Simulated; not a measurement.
# Cl7Mg2Cs3, r2SCAN: a self-consistent calculation at fixed positions

Program: an electronic-structure code (development build), plane waves with its own PAW datasets. The cell is disordered. It was generated, and needn't be a real material.

## Input

Lengths are in Å, energies in eV and positions fractional. Keys for the starting density, mixing and convergence are left out.

```yaml
crystal:
  lattice:
    - [7.270738, -0.987529, -0.961316]
    - [0.723228, 6.846178, 1.170976]
    - [-0.03194, -0.146808, 7.11617]
  atoms:
    - { symbol: Cl, position: [0.014669, 0.549257, 0.620071] }
    - { symbol: Cl, position: [0.615414, 0.954395, 0.335285] }
    - { symbol: Cl, position: [0.791058, 0.734437, 0.763937] }
    - { symbol: Cl, position: [0.810683, 0.228094, 0.417286] }
    - { symbol: Cl, position: [0.599241, 0.011791, 0.663998] }
    - { symbol: Mg, position: [0.287959, 0.802995, 0.700009] }
    - { symbol: Mg, position: [0.97265, 0.849651, 0.348359] }
    - { symbol: Cs, position: [0.259543, 0.269239, 0.420002] }
    - { symbol: Cs, position: [0.999244, 0.126274, 0.899146] }
    - { symbol: Cl, position: [0.967662, 0.559568, 0.132557] }
    - { symbol: Cl, position: [0.598862, 0.588782, 0.510511] }
    - { symbol: Cs, position: [0.523164, 0.391128, 0.946712] }
kpoints:
  mp_grid: { grid: [3, 3, 3], shift: [0.5, 0.5, 0.0] }
magnetization:
  spin_polarized: false
scf:
  occupations: { method: fermi_dirac }
  lower_state_search: "off"
hamiltonian:
  pseudopotentials: { kind: paw }
  xc: r2scan
basis:
  ecutwfc: 500
```

## Result

- Free energy: -28503.2680 eV per cell, -2375.2723 eV per atom (its zero depends on the PAW datasets)
- Energy extrapolated to zero smearing: -28503.1278 eV per cell
- Valence electrons: 96
- k-points at the start of the run: 14
- Spin: not polarised

Electrons near each atom are the smooth valence density's integral over a sphere (radii in Å: Cl 1.28, Mg 1.40, Cs 1.40). The spheres may overlap, only waves up to 11 Å⁻¹ are summed, and the values aren't ionic charges.

| Atom | Electrons |
|---|---|
| Cl 1 | 6.24 |
| Cl 2 | 6.23 |
| Cl 3 | 6.27 |
| Cl 4 | 6.20 |
| Cl 5 | 6.28 |
| Mg 6 | 8.66 |
| Mg 7 | 8.62 |
| Cs 8 | 6.71 |
| Cs 9 | 6.69 |
| Cl 10 | 6.20 |
| Cl 11 | 6.23 |
| Cs 12 | 6.68 |

Long-wave Fourier components of the smooth valence density, as its integral over the cell times exp(-iG·r), in electrons:

| h k l | d, Å | Re | Im |
|---|---|---|---|
| 1 0 0 | 7.332 | 7.91 | 10.9 |
| 0 0 1 | 6.985 | -19.9 | 7.37 |
| 0 1 0 | 6.904 | 2.17 | 8.24 |
| 1 0 -1 | 5.408 | -1.83 | 5.62 |
| 0 1 1 | 5.300 | -12.9 | -7.00 |
| 1 -1 0 | 5.109 | -0.57 | -2.68 |
| 1 1 0 | 4.947 | -3.79 | 6.26 |
| 1 0 1 | 4.767 | 6.63 | -8.98 |
| 0 1 -1 | 4.595 | 2.21 | -5.04 |
| 1 -1 -1 | 4.563 | 5.69 | 1.51 |
| 1 1 1 | 4.070 | 12.5 | 1.47 |
| 1 1 -1 | 4.006 | -4.73 | -4.70 |
| 1 -1 1 | 3.791 | 2.40 | -9.21 |
| 2 0 0 | 3.666 | 9.55 | -1.58 |

This state isn't known to be the ground state.
